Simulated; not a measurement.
# NH3, BLYP: a self-consistent calculation at fixed positions

Program: an electronic-structure code (development build), plane waves with its own PAW datasets. The system is an isolated atom, molecule or cluster in a periodic box.

## Input

Lengths are in Å, energies in eV and positions fractional. Keys for the starting density, mixing and convergence are left out.

```yaml
crystal:
  lattice:
    - [8.874858, 0.0, 0.0]
    - [0.0, 9.126928, 0.0]
    - [0.0, 0.0, 9.455129]
  atoms:
    - { symbol: "N", position: [0.452978766, 0.483847394, 0.487967367] }
    - { symbol: H, position: [0.450229326, 0.56220526, 0.422598296] }
    - { symbol: H, position: [0.455981285, 0.515941156, 0.577401704] }
    - { symbol: H, position: [0.549770674, 0.43779474, 0.469647693] }
kpoints:
  mp_grid: { grid: [1, 1, 1], shift: [0.0, 0.0, 0.0] }
magnetization:
  spin_polarized: false
scf:
  occupations: { method: gaussian, width: 0.0256 }
  lower_state_search: "off"
hamiltonian:
  pseudopotentials: { kind: paw }
  xc: blyp
basis:
  ecutwfc: 420
```

## Result

- Free energy: -433.4365 eV per cell, -108.3591 eV per atom (its zero depends on the PAW datasets)
- Energy extrapolated to zero smearing: -433.4365 eV per cell
- Valence electrons: 8
- k-points at the start of the run: 1
- Spin: not polarised

Electrons near each atom are the smooth valence density's integral over a sphere (radii in Å: N 1.02, H 0.66). The spheres may overlap, only waves up to 11 Å⁻¹ are summed, and the values aren't ionic charges.

| Atom | Electrons |
|---|---|
| N 1 | 5.69 |
| H 2 | 1.11 |
| H 3 | 1.23 |
| H 4 | 1.06 |

Long-wave Fourier components of the smooth valence density, as its integral over the cell times exp(-iG·r), in electrons:

| h k l | d, Å | Re | Im |
|---|---|---|---|
| 0 0 1 | 9.455 | -7.46 | -0.56 |
| 0 1 0 | 9.127 | -7.46 | -0.50 |
| 1 0 0 | 8.875 | -7.23 | -1.79 |
| 0 1 1 | 6.567 | 6.95 | 1.01 |
| 0 1 -1 | 6.567 | 6.97 | 0.01 |
| 1 0 1 | 6.471 | 6.65 | 2.16 |
| 1 0 -1 | 6.471 | 6.85 | 1.16 |
| 1 1 0 | 6.363 | 6.71 | 2.12 |
| 1 -1 0 | 6.363 | 6.78 | 1.24 |
| 1 1 1 | 5.279 | -6.17 | -2.47 |
| 1 1 -1 | 5.279 | -6.37 | -1.54 |
| 1 -1 1 | 5.279 | -6.27 | -1.54 |
| 1 -1 -1 | 5.279 | -6.42 | -0.70 |
| 0 0 2 | 4.728 | 6.07 | 0.97 |

This state isn't known to be the ground state.
